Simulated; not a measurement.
# Si4O2N4, LDA: a self-consistent calculation at fixed positions

Program: an electronic-structure code (development build), plane waves with its own PAW datasets. The cell is a known structure type with other elements put in, at an estimated volume, with no exact symmetry. It was generated, and needn't be a real material.

## Input

Lengths are in Å, energies in eV and positions fractional. Keys for the starting density, mixing and convergence are left out.

```yaml
crystal:
  lattice:
    - [4.41623465, 2.72446753, 0.19782589]
    - [4.48406282, -2.83398308, 0.14202806]
    - [-0.18581038, -0.04925523, -4.80916134]
  atoms:
    - { symbol: Si, position: [0.331345, 0.024489, 0.733898] }
    - { symbol: Si, position: [0.657548, 0.982338, 0.22961] }
    - { symbol: Si, position: [0.973872, 0.672936, 0.728938] }
    - { symbol: Si, position: [0.02401, 0.332763, 0.228232] }
    - { symbol: O, position: [0.223822, 0.77688, 0.779204] }
    - { symbol: O, position: [0.799419, 0.221149, 0.276697] }
    - { symbol: "N", position: [0.332185, 0.092768, 0.374818] }
    - { symbol: "N", position: [0.662344, 0.897814, 0.872211] }
    - { symbol: "N", position: [0.917096, 0.656295, 0.368365] }
    - { symbol: "N", position: [0.098556, 0.346197, 0.875693] }
kpoints:
  mp_grid: { grid: [4, 4, 4], shift: [0.0, 0.0, 0.5] }
magnetization:
  spin_polarized: false
scf:
  occupations: { method: fermi_dirac, width: 0.1449 }
  lower_state_search: "off"
hamiltonian:
  pseudopotentials: { kind: paw }
  xc: lda
basis:
  ecutwfc: 420
```

## Result

- Free energy: -5052.4468 eV per cell, -505.2447 eV per atom (its zero depends on the PAW datasets)
- Energy extrapolated to zero smearing: -5052.4468 eV per cell
- Valence electrons: 48
- k-points at the start of the run: 32
- Spin: not polarised

Electrons near each atom are the smooth valence density's integral over a sphere (radii in Å: Si 1.40, O 0.95, N 1.02). The spheres may overlap, only waves up to 11 Å⁻¹ are summed, and the values aren't ionic charges.

| Atom | Electrons |
|---|---|
| Si 1 | 6.01 |
| Si 2 | 5.52 |
| Si 3 | 6.16 |
| Si 4 | 6.61 |
| O 5 | 5.92 |
| O 6 | 5.93 |
| N 7 | 5.33 |
| N 8 | 5.40 |
| N 9 | 5.32 |
| N 10 | 5.28 |

Long-wave Fourier components of the smooth valence density, as its integral over the cell times exp(-iG·r), in electrons:

| h k l | d, Å | Re | Im |
|---|---|---|---|
| 0 0 1 | 4.798 | 0.24 | -0.11 |
| 0 1 0 | 4.765 | 6.27 | 0.22 |
| 1 0 0 | 4.656 | 7.42 | -0.70 |
| 1 1 0 | 4.439 | -10.1 | -0.66 |
| 1 0 -1 | 3.444 | -9.48 | 1.36 |
| 0 1 -1 | 3.420 | 9.62 | 0.07 |
| 1 1 -1 | 3.391 | 0.50 | 0.29 |
| 0 1 1 | 3.343 | -9.79 | 0.05 |
| 1 0 1 | 3.248 | 8.57 | -0.69 |
| 1 1 1 | 3.140 | -0.93 | 0.09 |
| 1 -1 0 | 2.778 | -8.56 | 0.58 |
| 1 2 0 | 2.640 | -5.49 | -0.60 |
| 2 1 0 | 2.585 | -4.14 | 0.31 |
| 1 -1 -1 | 2.427 | 3.73 | 7.85 |

This state isn't known to be the ground state.
